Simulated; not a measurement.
# Ba3Na3P3, r2SCAN: a self-consistent calculation at fixed positions

Program: an electronic-structure code (development build), plane waves with its own PAW datasets. The cell is a crystal's, with a point defect. It was generated, and needn't be a real material.

## Input

Lengths are in Å, energies in eV and positions fractional. Keys for the starting density, mixing and convergence are left out.

```yaml
crystal:
  lattice:
    - [4.130263, 6.954415, -0.002788]
    - [-4.10238, 6.938317, -0.126484]
    - [0.072847, -0.043954, 4.594663]
  atoms:
    - { symbol: Ba, position: [0.530733, 0.443044, 0.466696] }
    - { symbol: Ba, position: [0.411084, 0.978188, 0.452357] }
    - { symbol: Na, position: [0.994434, 0.561611, 0.547164] }
    - { symbol: P, position: [0.347209, 0.339678, 0.00337] }
    - { symbol: P, position: [0.675813, 0.618619, 0.041044] }
    - { symbol: Na, position: [0.27805, 0.727188, 0.065664] }
    - { symbol: Na, position: [0.751088, 0.945295, 0.954266] }
    - { symbol: Ba, position: [0.962729, 0.234194, 0.033958] }
    - { symbol: P, position: [0.98704, 0.99728, 0.456041] }
kpoints:
  mp_grid: { grid: [3, 3, 4], shift: [0.0, 0.5, 0.5] }
magnetization:
  spin_polarized: false
scf:
  occupations: { method: fermi_dirac, width: 0.0382 }
  lower_state_search: "off"
hamiltonian:
  pseudopotentials: { kind: paw }
  xc: r2scan
basis:
  ecutwfc: 500
```

## Result

- Free energy: -24642.6341 eV per cell, -2738.0705 eV per atom (its zero depends on the PAW datasets)
- Energy extrapolated to zero smearing: -24642.6341 eV per cell
- Valence electrons: 72
- k-points at the start of the run: 18
- Spin: not polarised

Electrons near each atom are the smooth valence density's integral over a sphere (radii in Å: Ba 1.40, Na 1.40, P 1.39). The spheres may overlap, only waves up to 11 Å⁻¹ are summed, and the values aren't ionic charges.

| Atom | Electrons |
|---|---|
| Ba 1 | 7.44 |
| Ba 2 | 7.36 |
| Na 3 | 8.17 |
| P 4 | 4.36 |
| P 5 | 4.48 |
| Na 6 | 8.37 |
| Na 7 | 8.25 |
| Ba 8 | 7.52 |
| P 9 | 4.45 |

Long-wave Fourier components of the smooth valence density, as the integral over the cell of the density times exp(-iG·r), in electrons:

| h k l | d, Å | Re | Im |
|---|---|---|---|
| 1 0 0 | 7.094 | 0.03 | 0.29 |
| 0 1 0 | 7.067 | -1.14 | 3.87 |
| 1 1 0 | 6.945 | 3.55 | -0.46 |
| 0 0 1 | 4.592 | 5.02 | -4.90 |
| 1 -1 0 | 4.115 | -2.70 | 5.46 |
| 2 1 0 | 4.043 | -6.98 | -6.11 |
| 1 2 0 | 4.028 | -3.97 | 0.85 |
| 0 1 -1 | 3.916 | 5.19 | 2.33 |
| 1 0 1 | 3.885 | -4.89 | 6.35 |
| 1 1 -1 | 3.865 | 11.7 | 7.70 |
| 1 0 -1 | 3.826 | 4.32 | -0.66 |
| 1 1 1 | 3.798 | 1.58 | -5.03 |
| 0 1 1 | 3.789 | 6.73 | 1.60 |
| 2 0 0 | 3.547 | 3.71 | 8.07 |

This state isn't known to be the ground state.
